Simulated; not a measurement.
# SiCs2F6, PBE with spin-orbit coupling: a self-consistent calculation at fixed positions

Program: an electronic-structure code (development build), plane waves with its own PAW datasets. The cell is strained, with displaced atoms. It was generated, and needn't be a real material.

## Input

Lengths are in Å, energies in eV and positions fractional. Keys for the starting density, mixing and convergence are left out.

```yaml
crystal:
  lattice:
    - [-0.211309, 4.428154, 4.476377]
    - [4.251722, -0.093114, 4.358182]
    - [4.264009, 4.322246, -0.1054]
  atoms:
    - { symbol: Si, position: [0.000406, 0.002198, 0.000731] }
    - { symbol: Cs, position: [0.247396, 0.250496, 0.253785] }
    - { symbol: Cs, position: [0.748942, 0.745764, 0.758844] }
    - { symbol: F, position: [0.790796, 0.209266, 0.209804] }
    - { symbol: F, position: [0.20924, 0.790427, 0.210721] }
    - { symbol: F, position: [0.21339, 0.786784, 0.791919] }
    - { symbol: F, position: [0.788292, 0.213041, 0.791961] }
    - { symbol: F, position: [0.207278, 0.205432, 0.793166] }
    - { symbol: F, position: [0.782467, 0.785359, 0.219022] }
kpoints:
  mp_grid: { grid: [4, 4, 4], shift: [0.0, 0.5, 0.0] }
magnetization:
  noncollinear: true
  spin_orbit: true
scf:
  occupations: { method: fermi_dirac, width: 0.0162 }
hamiltonian:
  pseudopotentials: { kind: paw_fr }
  xc: pbe
basis:
  ecutwfc: 420
```

## Result

- Free energy: -16846.4297 eV per cell, -1871.8255 eV per atom (its zero depends on the PAW datasets)
- Energy extrapolated to zero smearing: -16846.4297 eV per cell
- Valence electrons: 64
- k-points at the start of the run: 32
- Spin: spinor wavefunctions, with every site's spin moment under 0.01 μB

Electrons near each atom are the smooth valence density's integral over a sphere (radii in Å: Si 1.40, Cs 1.40, F 0.96). The spheres may overlap, only waves up to 11 Å⁻¹ are summed, and the values aren't ionic charges.

| Atom | Electrons |
|---|---|
| Si 1 | 4.84 |
| Cs 2 | 6.71 |
| Cs 3 | 6.71 |
| F 4 | 6.71 |
| F 5 | 6.71 |
| F 6 | 6.70 |
| F 7 | 6.70 |
| F 8 | 6.71 |
| F 9 | 6.68 |

Long-wave Fourier components of the smooth valence density, as its integral over the cell times exp(-iG·r), in electrons:

| h k l | d, Å | Re | Im |
|---|---|---|---|
| 1 0 0 | 5.269 | 11.7 | 0.09 |
| 0 0 1 | 5.102 | 12.0 | -0.19 |
| 0 1 0 | 5.085 | 11.5 | 0.09 |
| 1 1 1 | 4.941 | 11.9 | 0.00 |
| 1 1 0 | 4.466 | 5.46 | -1.01 |
| 1 0 1 | 4.418 | 5.60 | -0.03 |
| 0 1 1 | 4.356 | 5.65 | -0.19 |
| 1 0 -1 | 3.200 | -0.96 | -0.11 |
| 1 -1 0 | 3.175 | -1.00 | 0.12 |
| 2 1 1 | 3.143 | -0.99 | -0.79 |
| 0 1 -1 | 3.139 | -1.10 | -0.12 |
| 1 2 1 | 3.042 | -1.28 | -0.88 |
| 1 1 2 | 3.034 | -1.18 | -0.24 |
| 2 1 0 | 2.735 | -1.16 | -0.69 |

This state isn't known to be the ground state.
